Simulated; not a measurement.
# AsO2Rb2, r2SCAN: a self-consistent calculation at fixed positions

Program: an electronic-structure code (development build), plane waves with its own PAW datasets. The cell is a known structure type with other elements put in, then strained and with its atoms displaced. It was generated, and needn't be a real material.

## Input

Lengths are in Å, energies in eV and positions fractional. Keys for the starting density, mixing and convergence are left out.

```yaml
crystal:
  lattice:
    - [0.128894, 3.955773, -0.075772]
    - [4.074407, 0.128894, -0.081212]
    - [2.241343, 2.172668, -7.069993]
  atoms:
    - { symbol: As, position: [0.985493, 0.011556, 0.984233] }
    - { symbol: O, position: [0.166436, 0.131032, 0.725063] }
    - { symbol: O, position: [0.859068, 0.896148, 0.262464] }
    - { symbol: Rb, position: [0.339224, 0.357775, 0.318659] }
    - { symbol: Rb, position: [0.703899, 0.663134, 0.652318] }
kpoints:
  mp_grid: { grid: [5, 5, 3], shift: [0.0, 0.0, 0.0] }
magnetization:
  spin_polarized: false
scf:
  occupations: { method: fermi_dirac, width: 0.1191 }
  lower_state_search: "off"
hamiltonian:
  pseudopotentials: { kind: paw }
  xc: r2scan
basis:
  ecutwfc: 500
```

## Result

- Free energy: -12557.6495 eV per cell, -2511.5299 eV per atom (its zero depends on the PAW datasets)
- Energy extrapolated to zero smearing: -12557.5982 eV per cell
- Valence electrons: 45
- k-points at the start of the run: 38
- Spin: not polarised

Electrons near each atom are the smooth valence density's integral over a sphere (radii in Å: As 1.40, O 0.95, Rb 1.40). The spheres may overlap, only waves up to 11 Å⁻¹ are summed, and the values aren't ionic charges.

| Atom | Electrons |
|---|---|
| As 1 | 14.26 |
| O 2 | 5.65 |
| O 3 | 5.59 |
| Rb 4 | 7.51 |
| Rb 5 | 7.51 |

Long-wave Fourier components of the smooth valence density, as its integral over the cell times exp(-iG·r), in electrons:

| h k l | d, Å | Re | Im |
|---|---|---|---|
| 0 0 1 | 6.984 | 4.77 | 0.56 |
| 0 1 1 | 3.944 | 12.9 | -0.11 |
| 0 1 0 | 3.865 | 12.8 | -1.05 |
| 1 0 1 | 3.835 | 12.6 | 2.14 |
| 1 0 0 | 3.764 | 12.7 | 1.22 |
| 0 0 2 | 3.492 | -3.90 | 0.47 |
| 0 1 2 | 3.122 | 10.6 | 2.34 |
| 1 0 2 | 3.066 | 11.3 | 3.34 |
| 0 1 -1 | 3.006 | 11.2 | -2.12 |
| 1 0 -1 | 2.959 | 9.90 | -0.87 |
| 1 1 1 | 2.926 | 26.5 | -0.84 |
| 1 1 2 | 2.752 | 4.53 | 2.22 |
| 1 -1 0 | 2.747 | 24.7 | 1.07 |
| 1 1 0 | 2.648 | 4.42 | 1.12 |

This state isn't known to be the ground state.
